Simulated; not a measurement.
# Am2Cl6, r2SCAN +U: a self-consistent calculation at fixed positions

Program: an electronic-structure code (development build), plane waves with its own PAW datasets. The cell is a known structure type with other elements put in, at an estimated volume. It was generated, and needn't be a real material.

## Input

Lengths are in Å, energies in eV and positions fractional. Keys for the starting density, mixing and convergence are left out.

```yaml
crystal:
  lattice:
    - [6.62216458, 0.0, 0.0]
    - [-3.31108279, 5.7349657, 0.0]
    - [0.0, -3.82330676, 6.1574967]
  atoms:
    - { symbol: Am, position: [0.3333, 0.6666, 0.9999], spin: 6.0 }
    - { symbol: Am, position: [0.6667, 0.3334, 0.0001], spin: -6.0 }
    - { symbol: Cl, position: [0.7334, 0.1572, 0.2373] }
    - { symbol: Cl, position: [0.0801, 0.8135, 0.2373] }
    - { symbol: Cl, position: [0.4238, 0.5039, 0.2373] }
    - { symbol: Cl, position: [0.2666, 0.8428, 0.7627] }
    - { symbol: Cl, position: [0.9199, 0.1865, 0.7627] }
    - { symbol: Cl, position: [0.5762, 0.4961, 0.7627] }
kpoints:
  mp_grid: { grid: [4, 4, 3], shift: [0.0, 0.5, 0.0] }
magnetization:
  spin_polarized: true
scf:
  occupations: { method: fermi_dirac, width: 0.0102 }
hamiltonian:
  pseudopotentials: { kind: paw }
  xc: r2scan
  hubbard:
    projectors: all-electron-ortho-atomic
    sites: [{ species: Am, l: f, u_eff: 6.5 }]
basis:
  ecutwfc: 500
```

## Result

- Free energy: -37759.2008 eV per cell, -4719.9001 eV per atom (its zero depends on the PAW datasets)
- Energy extrapolated to zero smearing: -37759.2008 eV per cell
- Valence electrons: 76
- k-points at the start of the run: 24
- Spin: collinear
- Total spin moment of the cell: about 0.0 μB

Electrons near each atom are the smooth valence density's integral over a sphere (radii in Å: Am 1.40, Cl 1.28). The spheres may overlap, only waves up to 11 Å⁻¹ are summed, and the values aren't ionic charges. The spin moments are the program's own, from other spheres that don't overlap.

| Atom | Electrons | Spin moment, μB |
|---|---|---|
| Am 1 | 14.35 | 5.66 |
| Am 2 | 14.35 | -5.66 |
| Cl 3 | 6.33 | 0.00 |
| Cl 4 | 6.33 | 0.00 |
| Cl 5 | 6.33 | 0.00 |
| Cl 6 | 6.33 | 0.00 |
| Cl 7 | 6.33 | 0.00 |
| Cl 8 | 6.33 | 0.00 |

Long-wave Fourier components of the smooth valence density, as the integral over the cell of the density times exp(-iG·r), in electrons:

| h k l | d, Å | Re | Im |
|---|---|---|---|
| 0 0 1 | 6.157 | 30.5 | 0.00 |
| 0 1 -1 | 5.477 | -14.5 | 0.00 |
| 1 0 0 | 5.477 | -14.5 | 0.00 |
| 1 -1 0 | 5.477 | -14.5 | 0.00 |
| 1 0 -1 | 4.872 | -13.1 | 0.00 |
| 1 -1 1 | 4.872 | -13.1 | 0.00 |
| 0 1 0 | 4.872 | -13.1 | 0.00 |
| 0 1 -2 | 3.597 | -9.81 | 0.00 |
| 1 -1 -1 | 3.597 | -9.81 | 0.00 |
| 1 0 1 | 3.597 | -9.81 | 0.00 |
| 1 1 -1 | 3.311 | 6.99 | 0.00 |
| 2 -1 0 | 3.311 | 6.99 | 0.00 |
| 1 -2 1 | 3.311 | 6.99 | 0.00 |
| 0 1 1 | 3.106 | -8.13 | 0.00 |

This state isn't known to be the ground state. An open f shell has many self-consistent states, and a run often ends in a higher one.
